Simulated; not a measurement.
# H8Ru2B4, a composed functional: a self-consistent calculation at fixed positions

Program: an electronic-structure code (development build), plane waves with its own PAW datasets. The cell is a known structure type with other elements put in, then strained and with its atoms displaced. It was generated, and needn't be a real material.

## Input

Lengths are in Å, energies in eV and positions fractional. Keys for the starting density, mixing and convergence are left out.

```yaml
crystal:
  lattice:
    - [3.115892, 3.742641, -0.009911]
    - [3.061558, -3.697388, 0.056767]
    - [-0.032263, 0.038238, -4.216001]
  atoms:
    - { symbol: H, position: [0.281791, 0.728612, 0.516159] }
    - { symbol: H, position: [0.724471, 0.283366, 0.022935] }
    - { symbol: H, position: [0.715769, 0.260338, 0.482904] }
    - { symbol: H, position: [0.264649, 0.713461, 0.981263] }
    - { symbol: Ru, position: [0.125958, 0.869364, 0.748481] }
    - { symbol: Ru, position: [0.867141, 0.150457, 0.254003] }
    - { symbol: H, position: [0.870632, 0.661792, 0.758709] }
    - { symbol: H, position: [0.100483, 0.365648, 0.261772] }
    - { symbol: H, position: [0.637313, 0.870008, 0.244413] }
    - { symbol: H, position: [0.341838, 0.130724, 0.748092] }
    - { symbol: B, position: [0.645319, 0.938509, 0.742742] }
    - { symbol: B, position: [0.345551, 0.064822, 0.277838] }
    - { symbol: B, position: [0.927929, 0.63834, 0.247441] }
    - { symbol: B, position: [0.075547, 0.351857, 0.759934] }
kpoints:
  mp_grid: { grid: [4, 4, 4], shift: [0.5, 0.5, 0.0] }
magnetization:
  spin_polarized: false
scf:
  occupations: { method: fermi_dirac }
  lower_state_search: "off"
hamiltonian:
  pseudopotentials: { kind: paw }
  xc: { exchange: { b88: 0.4, slater: 0.6 }, correlation: pbe }
basis:
  ecutwfc: 420
```

## Result

- Free energy: -12276.8875 eV per cell, -876.9205 eV per atom (its zero depends on the PAW datasets)
- Energy extrapolated to zero smearing: -12276.8234 eV per cell
- Valence electrons: 52
- k-points at the start of the run: 32
- Spin: not polarised

Electrons near each atom are the smooth valence density's integral over a sphere (radii in Å: H 0.66, Ru 1.40, B 1.15). The spheres may overlap, only waves up to 11 Å⁻¹ are summed, and the values aren't ionic charges.

| Atom | Electrons |
|---|---|
| H 1 | 0.76 |
| H 2 | 0.80 |
| H 3 | 0.88 |
| H 4 | 0.74 |
| Ru 5 | 16.38 |
| Ru 6 | 16.50 |
| H 7 | 0.79 |
| H 8 | 0.87 |
| H 9 | 0.68 |
| H 10 | 0.76 |
| B 11 | 2.37 |
| B 12 | 2.37 |
| B 13 | 2.42 |
| B 14 | 2.41 |

Long-wave Fourier components of the smooth valence density, as its integral over the cell times exp(-iG·r), in electrons:

| h k l | d, Å | Re | Im |
|---|---|---|---|
| 1 0 0 | 4.787 | 18.7 | 0.32 |
| 0 1 0 | 4.718 | 17.1 | -1.09 |
| 0 0 1 | 4.215 | -0.70 | 0.00 |
| 1 -1 0 | 3.719 | -6.72 | -0.21 |
| 0 1 -1 | 3.180 | 14.4 | -0.93 |
| 1 0 -1 | 3.164 | -14.2 | -0.16 |
| 1 0 1 | 3.163 | 14.3 | 0.28 |
| 0 1 1 | 3.107 | -15.4 | 1.40 |
| 1 1 0 | 3.088 | 15.2 | -0.89 |
| 1 -1 1 | 2.814 | 16.0 | 1.79 |
| 1 -1 -1 | 2.764 | -15.5 | -1.85 |
| 1 1 -1 | 2.510 | 1.20 | 0.08 |
| 1 1 1 | 2.473 | -1.59 | 0.10 |
| 2 0 0 | 2.393 | -2.63 | -0.20 |

This state isn't known to be the ground state.
